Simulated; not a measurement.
# TiNaS2, PBE +U: a self-consistent calculation at fixed positions

Program: an electronic-structure code (development build), plane waves with its own PAW datasets. The cell is strained, with displaced atoms. It was generated, and needn't be a real material.

## Input

Lengths are in Å, energies in eV and positions fractional. Keys for the starting density, mixing and convergence are left out.

```yaml
crystal:
  lattice:
    - [1.736322, -2.900758, 0.029142]
    - [-1.774761, 0.878181, 7.001771]
    - [-1.736826, -2.901048, 0.048494]
  atoms:
    - { symbol: Ti, position: [0.029998, 0.953962, 0.96706], spin: 1.0 }
    - { symbol: Na, position: [0.88527, 0.529653, 0.538837] }
    - { symbol: S, position: [0.539633, 0.806213, 0.707402] }
    - { symbol: S, position: [0.467951, 0.189353, 0.251827] }
kpoints:
  mp_grid: { grid: [6, 3, 6], shift: [0.5, 0.5, 0.0] }
magnetization:
  spin_polarized: true
scf:
  occupations: { method: fermi_dirac }
hamiltonian:
  pseudopotentials: { kind: paw }
  xc: pbe
  hubbard:
    sites: [{ species: Ti, l: d, u_eff: 1.63 }]
    projectors: all-electron-ortho-atomic
basis:
  ecutwfc: 420
```

## Result

- Free energy: -5792.4831 eV per cell, -1448.1208 eV per atom (its zero depends on the PAW datasets)
- Energy extrapolated to zero smearing: -5792.4672 eV per cell
- Valence electrons: 33
- k-points at the start of the run: 54
- Spin: collinear
- Total spin moment of the cell: about 0.9 μB

Electrons near each atom are the smooth valence density's integral over a sphere (radii in Å: Ti 1.40, Na 1.40, S 1.32). The spheres may overlap, only waves up to 11 Å⁻¹ are summed, and the values aren't ionic charges. The spin moments are the program's own, from other spheres that don't overlap.

| Atom | Electrons | Spin moment, μB |
|---|---|---|
| Ti 1 | 11.48 | 0.57 |
| Na 2 | 8.35 | 0.01 |
| S 3 | 5.85 | 0.00 |
| S 4 | 5.35 | -0.04 |

Eigenvalues of the Hubbard occupation matrices (spin up; spin down):

- Ti 1 3d: 0.32 0.35 0.36 0.41 0.49; 0.11 0.14 0.14 0.29 0.31

Long-wave Fourier components of the smooth valence density, as its integral over the cell times exp(-iG·r), in electrons:

| h k l | d, Å | Re | Im |
|---|---|---|---|
| 0 1 0 | 7.003 | 5.91 | 4.57 |
| 0 2 0 | 3.501 | 8.24 | 1.73 |
| 1 -1 0 | 2.949 | 1.59 | -8.49 |
| 0 0 1 | 2.941 | -0.08 | 3.05 |
| 0 1 1 | 2.884 | 7.33 | -0.03 |
| 1 0 1 | 2.883 | 0.84 | -2.98 |
| 1 0 0 | 2.870 | 7.00 | 3.11 |
| 1 -1 1 | 2.777 | 7.24 | 1.70 |
| 1 -2 0 | 2.587 | 10.9 | 0.91 |
| 1 1 1 | 2.567 | 15.5 | 4.11 |
| 0 1 -1 | 2.567 | 15.9 | 0.48 |
| 0 2 1 | 2.457 | -2.57 | 7.51 |
| 1 1 0 | 2.435 | -1.07 | -2.55 |
| 1 -2 1 | 2.358 | -0.84 | -7.70 |

This state isn't known to be the ground state.
